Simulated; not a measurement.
# O6TiHg2, r2SCAN: a self-consistent calculation at fixed positions

Program: an electronic-structure code (development build), plane waves with its own PAW datasets. The cell is a crystal's, with a point defect. It was generated, and needn't be a real material.

## Input

Lengths are in Å, energies in eV and positions fractional. Keys for the starting density, mixing and convergence are left out.

```yaml
crystal:
  lattice:
    - [2.720351, 4.499017, 0.087348]
    - [-2.738733, 4.50963, -0.06948]
    - [-2.600373, 1.515443, 4.468933]
  atoms:
    - { symbol: O, position: [0.665713, 0.084734, 0.74887] }
    - { symbol: O, position: [0.265653, 0.908008, 0.735467] }
    - { symbol: O, position: [0.835175, 0.501626, 0.732853] }
    - { symbol: O, position: [0.761396, 0.089555, 0.262803] }
    - { symbol: O, position: [0.330861, 0.922247, 0.231134] }
    - { symbol: O, position: [0.147432, 0.502333, 0.234232] }
    - { symbol: Ti, position: [0.485086, 0.033625, 0.485692] }
    - { symbol: Hg, position: [0.236728, 0.505983, 0.754053] }
    - { symbol: Hg, position: [0.741949, 0.522427, 0.248495] }
kpoints:
  mp_grid: { grid: [4, 5, 4], shift: [0.0, 0.5, 0.5] }
magnetization:
  spin_polarized: false
scf:
  occupations: { method: fermi_dirac, width: 0.1308 }
  lower_state_search: "off"
hamiltonian:
  pseudopotentials: { kind: paw }
  xc: r2scan
total_charge: 2
basis:
  ecutwfc: 500
```

## Result

- Free energy: -33576.2504 eV per cell, -3730.6945 eV per atom (its zero depends on the PAW datasets)
- Energy extrapolated to zero smearing: -33575.8891 eV per cell
- Valence electrons: 86
- k-points at the start of the run: 40
- Spin: not polarised

Electrons near each atom are the smooth valence density's integral over a sphere (radii in Å: O 0.95, Ti 1.40, Hg 1.40). The spheres may overlap, only waves up to 11 Å⁻¹ are summed, and the values aren't ionic charges.

| Atom | Electrons |
|---|---|
| O 1 | 5.36 |
| O 2 | 5.43 |
| O 3 | 5.30 |
| O 4 | 5.37 |
| O 5 | 5.33 |
| O 6 | 5.41 |
| Ti 7 | 11.89 |
| Hg 8 | 18.23 |
| Hg 9 | 18.28 |

Long-wave Fourier components of the smooth valence density, as its integral over the cell times exp(-iG·r), in electrons:

| h k l | d, Å | Re | Im |
|---|---|---|---|
| 0 0 1 | 4.539 | -8.78 | -0.77 |
| 1 0 0 | 4.476 | -7.90 | -0.57 |
| 0 1 1 | 4.357 | -8.44 | 1.17 |
| 1 1 0 | 4.271 | -11.1 | 0.46 |
| 0 1 0 | 3.941 | -13.9 | 0.84 |
| 1 1 1 | 3.764 | -14.3 | 0.78 |
| 1 0 -1 | 3.754 | -13.8 | -2.04 |
| 1 0 1 | 2.818 | 24.2 | 0.31 |
| 1 -1 -1 | 2.726 | 19.8 | 5.89 |
| 1 1 -1 | 2.710 | 23.2 | -1.27 |
| 0 1 2 | 2.691 | 24.4 | -1.81 |
| 1 2 1 | 2.635 | 17.7 | -5.39 |
| 2 1 0 | 2.626 | 18.0 | 2.25 |
| 0 1 -1 | 2.403 | -6.72 | 2.08 |

This state isn't known to be the ground state.
